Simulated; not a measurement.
# GeS4Li2Sr, a composed functional: a self-consistent calculation at fixed positions

Program: an electronic-structure code (development build), plane waves with its own PAW datasets. The cell is a crystal's, with a point defect. It was generated, and needn't be a real material.

## Input

Lengths are in Å, energies in eV and positions fractional. Keys for the starting density, mixing and convergence are left out.

```yaml
crystal:
  lattice:
    - [-3.3596, 3.362627, 3.98478]
    - [3.359043, -3.362829, 3.984481]
    - [3.359919, 3.363149, -3.984951]
  atoms:
    - { symbol: Ge, position: [0.478485, 0.499038, 0.992596] }
    - { symbol: S, position: [0.137262, 0.538496, 0.993621] }
    - { symbol: Li, position: [0.474504, 0.466817, 0.607171] }
    - { symbol: S, position: [0.522017, 0.110932, 0.986561] }
    - { symbol: S, position: [0.84955, 0.860103, 0.397238] }
    - { symbol: Sr, position: [0.023874, 0.996292, 0.996862] }
    - { symbol: Li, position: [0.734891, 0.230753, 0.494655] }
    - { symbol: S, position: [0.245245, 0.734633, 0.490899] }
kpoints:
  mp_grid: { grid: [4, 4, 4], shift: [0.5, 0.5, 0.5] }
magnetization:
  spin_polarized: false
scf:
  occupations: { method: fermi_dirac }
  lower_state_search: "off"
hamiltonian:
  pseudopotentials: { kind: paw }
  xc: { exchange: r2scan, correlation: pbesol }
basis:
  ecutwfc: 500
```

## Result

- Free energy: -11920.0082 eV per cell, -1490.0010 eV per atom (its zero depends on the PAW datasets)
- Energy extrapolated to zero smearing: -11919.9996 eV per cell
- Valence electrons: 54
- k-points at the start of the run: 32
- Spin: not polarised

Electrons near each atom are the smooth valence density's integral over a sphere (radii in Å: Ge 1.40, S 1.32, Li 1.40, Sr 1.40). The spheres may overlap, only waves up to 11 Å⁻¹ are summed, and the values aren't ionic charges.

| Atom | Electrons |
|---|---|
| Ge 1 | 13.08 |
| S 2 | 5.43 |
| Li 3 | 2.76 |
| S 4 | 5.29 |
| S 5 | 5.37 |
| Sr 6 | 7.94 |
| Li 7 | 2.64 |
| S 8 | 5.13 |

Long-wave Fourier components of the smooth valence density, as its integral over the cell times exp(-iG·r), in electrons:

| h k l | d, Å | Re | Im |
|---|---|---|---|
| 0 1 -1 | 5.140 | -9.14 | -3.00 |
| 1 0 0 | 5.140 | -6.10 | -4.35 |
| 1 0 -1 | 5.137 | -9.33 | -2.22 |
| 0 1 0 | 5.136 | -5.21 | 3.68 |
| 0 0 1 | 4.754 | 15.3 | -0.27 |
| 1 -1 0 | 4.753 | 11.1 | 1.34 |
| 1 1 -1 | 3.985 | 4.77 | 0.50 |
| 1 -1 1 | 3.363 | 11.1 | -0.08 |
| 1 -1 -1 | 3.360 | 10.9 | -0.10 |
| 1 1 -2 | 3.054 | 18.2 | 7.59 |
| 2 0 -1 | 3.054 | 18.5 | -7.10 |
| 1 1 0 | 3.054 | 16.8 | 9.38 |
| 0 2 -1 | 3.054 | 19.2 | -7.64 |
| 0 1 -2 | 2.814 | -3.29 | -1.94 |

This state isn't known to be the ground state.
